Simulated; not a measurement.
# GaNb4S8, r2SCAN: a self-consistent calculation at fixed positions

Program: an electronic-structure code (development build), plane waves with its own PAW datasets. The cell is strained, with displaced atoms. It was generated, and needn't be a real material.

## Input

Lengths are in Å, energies in eV and positions fractional. Keys for the starting density, mixing and convergence are left out.

```yaml
crystal:
  lattice:
    - [0.029819, 4.838442, 4.774801]
    - [4.993287, -0.047596, 4.852216]
    - [5.020799, 4.94337, -0.075109]
  atoms:
    - { symbol: Ga, position: [0.987137, 0.981958, 0.020709] }
    - { symbol: Nb, position: [0.605944, 0.649537, 0.593448] }
    - { symbol: Nb, position: [0.194258, 0.602853, 0.6189] }
    - { symbol: Nb, position: [0.59331, 0.614911, 0.202095] }
    - { symbol: Nb, position: [0.614842, 0.214823, 0.597775] }
    - { symbol: S, position: [0.373894, 0.33522, 0.397359] }
    - { symbol: S, position: [0.875972, 0.388723, 0.38987] }
    - { symbol: S, position: [0.349545, 0.367019, 0.906091] }
    - { symbol: S, position: [0.353492, 0.850671, 0.388459] }
    - { symbol: S, position: [0.885073, 0.881278, 0.852614] }
    - { symbol: S, position: [0.367123, 0.889947, 0.889574] }
    - { symbol: S, position: [0.863629, 0.87276, 0.398438] }
    - { symbol: S, position: [0.870149, 0.399885, 0.879569] }
kpoints:
  mp_grid: { grid: [3, 3, 3], shift: [0.5, 0.5, 0.5] }
magnetization:
  spin_polarized: false
scf:
  occupations: { method: fermi_dirac, width: 0.0382 }
  lower_state_search: "off"
hamiltonian:
  pseudopotentials: { kind: paw }
  xc: r2scan
basis:
  ecutwfc: 500
```

## Result

- Free energy: -29302.1440 eV per cell, -2254.0111 eV per atom (its zero depends on the PAW datasets)
- Energy extrapolated to zero smearing: -29302.1255 eV per cell
- Valence electrons: 113
- k-points at the start of the run: 14
- Spin: not polarised

Electrons near each atom are the smooth valence density's integral over a sphere (radii in Å: Ga 1.40, Nb 1.40, S 1.32). The spheres may overlap, only waves up to 11 Å⁻¹ are summed, and the values aren't ionic charges.

| Atom | Electrons |
|---|---|
| Ga 1 | 12.65 |
| Nb 2 | 11.65 |
| Nb 3 | 12.10 |
| Nb 4 | 11.80 |
| Nb 5 | 11.90 |
| S 6 | 5.57 |
| S 7 | 5.89 |
| S 8 | 5.59 |
| S 9 | 6.35 |
| S 10 | 5.59 |
| S 11 | 5.54 |
| S 12 | 5.63 |
| S 13 | 5.44 |

Long-wave Fourier components of the smooth valence density, as the integral over the cell of the density times exp(-iG·r), in electrons:

| h k l | d, Å | Re | Im |
|---|---|---|---|
| 0 0 1 | 5.760 | -11.8 | 8.51 |
| 0 1 0 | 5.718 | -8.93 | 12.8 |
| 1 1 1 | 5.641 | -11.0 | -7.27 |
| 1 0 0 | 5.596 | -8.92 | 9.13 |
| 0 1 1 | 4.992 | 20.2 | -1.68 |
| 1 0 1 | 4.913 | 22.1 | -0.86 |
| 1 1 0 | 4.849 | 18.9 | 0.71 |
| 1 1 2 | 3.522 | 11.8 | -2.40 |
| 0 1 -1 | 3.506 | 12.1 | 0.54 |
| 1 -1 0 | 3.481 | 12.0 | 0.90 |
| 1 2 1 | 3.480 | 12.7 | 2.71 |
| 1 0 -1 | 3.477 | 12.2 | -2.77 |
| 2 1 1 | 3.398 | 11.1 | 3.79 |
| 0 1 2 | 3.016 | 15.9 | 4.89 |

This state isn't known to be the ground state.
